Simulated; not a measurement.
# PtMg, r2SCAN: a self-consistent calculation at fixed positions

Program: an electronic-structure code (development build), plane waves with its own PAW datasets. The cell is a known structure type with other elements put in, at an estimated volume, with no exact symmetry. It was generated, and needn't be a real material.

## Input

Lengths are in Å, energies in eV and positions fractional. Keys for the starting density, mixing and convergence are left out.

```yaml
crystal:
  lattice:
    - [3.13781663, 0.04709903, -0.01888315]
    - [0.04709903, 3.17075033, -0.11137931]
    - [-0.01888315, -0.11137931, 3.21049261]
  atoms:
    - { symbol: Pt, position: [0.513581, 0.530649, 0.490948] }
    - { symbol: Mg, position: [0.997898, 0.998117, 0.010926] }
kpoints:
  mp_grid: { grid: [6, 6, 6], shift: [0.0, 0.5, 0.0] }
magnetization:
  spin_polarized: false
scf:
  occupations: { method: fermi_dirac }
  lower_state_search: "off"
hamiltonian:
  pseudopotentials: { kind: paw }
  xc: r2scan
basis:
  ecutwfc: 500
```

## Result

- Free energy: -14464.8708 eV per cell, -7232.4354 eV per atom (its zero depends on the PAW datasets)
- Energy extrapolated to zero smearing: -14464.8576 eV per cell
- Valence electrons: 28
- k-points at the start of the run: 108
- Spin: not polarised

Electrons near each atom are the smooth valence density's integral over a sphere (radii in Å: Pt 1.40, Mg 1.40). The spheres may overlap, only waves up to 11 Å⁻¹ are summed, and the values aren't ionic charges.

| Atom | Electrons |
|---|---|
| Pt 1 | 17.01 |
| Mg 2 | 9.29 |

Long-wave Fourier components of the smooth valence density, as its integral over the cell times exp(-iG·r), in electrons:

| h k l | d, Å | Re | Im |
|---|---|---|---|
| 0 0 1 | 3.204 | -4.22 | -1.17 |
| 0 1 0 | 3.164 | -3.94 | 2.30 |
| 1 0 0 | 3.137 | -4.06 | 1.07 |
| 0 1 -1 | 2.334 | 14.1 | -1.50 |
| 1 1 0 | 2.261 | 13.6 | -1.98 |
| 1 0 -1 | 2.253 | 13.8 | -0.59 |
| 1 0 1 | 2.230 | 13.7 | -0.56 |
| 1 -1 0 | 2.196 | 13.5 | 0.80 |
| 0 1 1 | 2.177 | 13.2 | -1.33 |
| 1 1 -1 | 1.899 | 0.07 | 2.43 |
| 1 -1 1 | 1.847 | 0.04 | -1.26 |
| 1 1 1 | 1.800 | 0.29 | 0.90 |
| 1 -1 -1 | 1.778 | 0.25 | 0.11 |
| 0 0 2 | 1.602 | 8.76 | -0.22 |

This state isn't known to be the ground state.
